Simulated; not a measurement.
# Cl6PdRb2, a composed functional: a self-consistent calculation at fixed positions

Program: an electronic-structure code (development build), plane waves with its own PAW datasets. The cell is a known structure type with other elements put in, at an estimated volume. It was generated, and needn't be a real material.

## Input

Lengths are in Å, energies in eV and positions fractional. Keys for the starting density, mixing and convergence are left out.

```yaml
crystal:
  lattice:
    - [0.0, 5.045715, 5.045715]
    - [5.045715, 0.0, 5.045715]
    - [5.045715, 5.045715, 0.0]
  atoms:
    - { symbol: Cl, position: [0.762, 0.238, 0.238] }
    - { symbol: Cl, position: [0.238, 0.762, 0.238] }
    - { symbol: Cl, position: [0.238, 0.762, 0.762] }
    - { symbol: Cl, position: [0.762, 0.238, 0.762] }
    - { symbol: Cl, position: [0.238, 0.238, 0.762] }
    - { symbol: Cl, position: [0.762, 0.762, 0.238] }
    - { symbol: Pd, position: [0.0, 0.0, 0.0] }
    - { symbol: Rb, position: [0.25, 0.25, 0.25] }
    - { symbol: Rb, position: [0.75, 0.75, 0.75] }
kpoints:
  mp_grid: { grid: [3, 3, 3], shift: [0.0, 0.0, 0.0] }
magnetization:
  spin_polarized: false
scf:
  occupations: { method: fermi_dirac, width: 0.0284 }
  lower_state_search: "off"
hamiltonian:
  pseudopotentials: { kind: paw }
  xc: { exchange: pbe, correlation: pbe }
basis:
  ecutwfc: 420
```

## Result

- Free energy: -19995.1330 eV per cell, -2221.6814 eV per atom (its zero depends on the PAW datasets)
- Energy extrapolated to zero smearing: -19995.1330 eV per cell
- Valence electrons: 78
- k-points at the start of the run: 4
- Spin: not polarised

Electrons near each atom are the smooth valence density's integral over a sphere (radii in Å: Cl 1.28, Pd 1.40, Rb 1.40). The spheres may overlap, only waves up to 11 Å⁻¹ are summed, and the values aren't ionic charges.

| Atom | Electrons |
|---|---|
| Cl 1 | 6.15 |
| Cl 2 | 6.15 |
| Cl 3 | 6.15 |
| Cl 4 | 6.15 |
| Cl 5 | 6.15 |
| Cl 6 | 6.15 |
| Pd 7 | 17.24 |
| Rb 8 | 7.44 |
| Rb 9 | 7.44 |

Long-wave Fourier components of the smooth valence density, as its integral over the cell times exp(-iG·r), in electrons:

| h k l | d, Å | Re | Im |
|---|---|---|---|
| 0 0 1 | 5.826 | 18.3 | 0.00 |
| 0 1 0 | 5.826 | 18.3 | 0.00 |
| 1 0 0 | 5.826 | 18.3 | 0.00 |
| 1 1 1 | 5.826 | 18.3 | 0.00 |
| 0 1 1 | 5.046 | 13.1 | 0.00 |
| 1 0 1 | 5.046 | 13.1 | 0.00 |
| 1 1 0 | 5.046 | 13.1 | 0.00 |
| 0 1 -1 | 3.568 | 14.4 | 0.00 |
| 1 0 -1 | 3.568 | 14.4 | 0.00 |
| 1 1 2 | 3.568 | 14.4 | 0.00 |
| 1 2 1 | 3.568 | 14.4 | 0.00 |
| 1 -1 0 | 3.568 | 14.4 | 0.00 |
| 2 1 1 | 3.568 | 14.4 | 0.00 |
| 0 1 2 | 3.043 | 11.0 | 0.00 |

This state isn't known to be the ground state.
